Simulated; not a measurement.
# NbNa3I2S2, a composed functional: a self-consistent calculation at fixed positions

Program: an electronic-structure code (development build), plane waves with its own PAW datasets. The cell is a crystal's, with a point defect. It was generated, and needn't be a real material.

## Input

Lengths are in Å, energies in eV and positions fractional. Keys for the starting density, mixing and convergence are left out.

```yaml
crystal:
  lattice:
    - [4.190367, -0.012543, -0.023178]
    - [-0.02138, 7.065254, -0.011072]
    - [-0.030433, -2.432496, 6.764278]
  atoms:
    - { symbol: Nb, position: [0.068923, 0.791979, 0.291394] }
    - { symbol: Na, position: [0.484541, 0.737693, 0.793902] }
    - { symbol: Na, position: [0.032479, 0.194809, 0.741669] }
    - { symbol: Na, position: [0.521184, 0.250488, 0.276168] }
    - { symbol: I, position: [0.627465, 0.508134, 0.007329] }
    - { symbol: I, position: [0.033585, 0.522767, 0.488159] }
    - { symbol: S, position: [0.01772, 0.037026, 0.99047] }
    - { symbol: S, position: [0.439821, 0.985851, 0.581753] }
kpoints:
  mp_grid: { grid: [3, 2, 2], shift: [0, 0, 0] }
magnetization:
  spin_polarized: false
scf:
  occupations: { method: fermi_dirac }
hamiltonian:
  pseudopotentials: { kind: paw }
  xc:
    exchange: pbe
    correlation: pbe
    exx: { coeff: 0.255, omega: 0.293 }
total_charge: -1
basis:
  ecutwfc: 420
```

## Result

The hybrid ran on the mesh above. Its free energy and density were then corrected to a 4×3×3 mesh, by adding the change that a PBE run showed between the two meshes.

- Free energy: -25850.5884 eV per cell, -3231.3235 eV per atom (its zero depends on the PAW datasets)
- Valence electrons: 87
- k-points at the start of the run: 8
- Spin: not polarised

Electrons near each atom are the smooth valence density's integral over a sphere (radii in Å: Nb 1.40, Na 1.40, I 1.40, S 1.32). The spheres may overlap, only waves up to 11 Å⁻¹ are summed, and the values aren't ionic charges.

| Atom | Electrons |
|---|---|
| Nb 1 | 11.10 |
| Na 2 | 8.44 |
| Na 3 | 8.62 |
| Na 4 | 8.32 |
| I 5 | 15.25 |
| I 6 | 15.31 |
| S 7 | 5.31 |
| S 8 | 5.37 |

Long-wave Fourier components of the smooth valence density, as its integral over the cell times exp(-iG·r), in electrons:

| h k l | d, Å | Re | Im |
|---|---|---|---|
| 0 0 1 | 6.760 | -1.59 | -1.71 |
| 0 1 0 | 6.644 | -14.4 | 5.15 |
| 0 1 -1 | 5.832 | -2.31 | -5.65 |
| 1 0 0 | 4.190 | 4.59 | -0.54 |
| 0 1 1 | 4.094 | 0.31 | 2.45 |
| 1 0 -1 | 3.579 | -16.7 | 13.9 |
| 1 -1 0 | 3.559 | -1.63 | -9.36 |
| 1 0 1 | 3.544 | -15.4 | 10.2 |
| 0 1 -2 | 3.538 | -15.4 | 4.94 |
| 1 1 0 | 3.529 | 5.24 | -8.25 |
| 0 2 -1 | 3.488 | -7.03 | -2.92 |
| 1 1 -1 | 3.405 | -4.33 | -12.0 |
| 1 -1 1 | 3.401 | -0.95 | 2.35 |
| 0 0 2 | 3.380 | 1.12 | 7.26 |

This state isn't known to be the ground state.
